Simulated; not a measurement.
# O4IPrTl2, r2SCAN +U: a self-consistent calculation at fixed positions

Program: an electronic-structure code (development build), plane waves with its own PAW datasets. The cell is a known structure type with other elements put in, then strained and with its atoms displaced. It was generated, and needn't be a real material.

## Input

Lengths are in Å, energies in eV and positions fractional. Keys for the starting density, mixing and convergence are left out.

```yaml
crystal:
  lattice:
    - [4.021089, 0.002245, 0.001378]
    - [0.002245, 4.013614, -0.006609]
    - [0.003339, -0.016017, 9.717486]
  atoms:
    - { symbol: O, position: [0.508964, 0.002657, 0.850268] }
    - { symbol: O, position: [0.003939, 0.485207, 0.845735] }
    - { symbol: O, position: [0.502556, 0.997297, 0.155331] }
    - { symbol: O, position: [0.011524, 0.493523, 0.146809] }
    - { symbol: I, position: [0.007071, 0.010795, 0.493884] }
    - { symbol: Pr, position: [0.003014, 0.984822, 0.995007] }
    - { symbol: Tl, position: [0.513795, 0.479477, 0.7396] }
    - { symbol: Tl, position: [0.511301, 0.485742, 0.251942] }
kpoints:
  mp_grid: { grid: [5, 5, 2], shift: [0.0, 0.0, 0.0] }
magnetization:
  spin_polarized: false
scf:
  occupations: { method: fermi_dirac }
hamiltonian:
  pseudopotentials: { kind: paw }
  xc: r2scan
  hubbard:
    projectors: all-electron-ortho-atomic
    sites: [{ species: Pr, l: f, u_eff: 3.04 }]
basis:
  ecutwfc: 500
```

## Result

- Free energy: -39667.0760 eV per cell, -4958.3845 eV per atom (its zero depends on the PAW datasets)
- Energy extrapolated to zero smearing: -39667.0278 eV per cell
- Valence electrons: 80
- k-points at the start of the run: 26
- Spin: not polarised

Electrons near each atom are the smooth valence density's integral over a sphere (radii in Å: O 0.95, I 1.40, Pr 1.40, Tl 1.40). The spheres may overlap, only waves up to 11 Å⁻¹ are summed, and the values aren't ionic charges.

| Atom | Electrons |
|---|---|
| O 1 | 5.65 |
| O 2 | 5.64 |
| O 3 | 5.63 |
| O 4 | 5.64 |
| I 5 | 15.05 |
| Pr 6 | 10.23 |
| Tl 7 | 11.16 |
| Tl 8 | 11.19 |

Eigenvalues of the Hubbard occupation matrices (for one spin):

- Pr 6 4f: 0.01 0.01 0.02 0.03 0.03 0.08 0.85

Long-wave Fourier components of the smooth valence density, as its integral over the cell times exp(-iG·r), in electrons:

| h k l | d, Å | Re | Im |
|---|---|---|---|
| 0 0 1 | 9.717 | 8.38 | -0.23 |
| 0 0 2 | 4.859 | -4.27 | 0.52 |
| 1 0 0 | 4.021 | 2.78 | 0.55 |
| 0 1 0 | 4.014 | 2.79 | -2.72 |
| 1 0 1 | 3.716 | -4.40 | 0.28 |
| 1 0 -1 | 3.715 | -3.41 | 0.23 |
| 0 1 -1 | 3.714 | -4.76 | 1.59 |
| 0 1 1 | 3.705 | -3.50 | 0.76 |
| 0 0 3 | 3.239 | -21.1 | -0.66 |
| 0 1 -2 | 3.099 | 29.7 | -0.62 |
| 1 0 2 | 3.099 | 30.2 | 0.01 |
| 1 0 -2 | 3.097 | 30.7 | -3.32 |
| 0 1 2 | 3.089 | 30.1 | 3.74 |
| 1 1 0 | 2.842 | 10.1 | -0.14 |

This state isn't known to be the ground state.
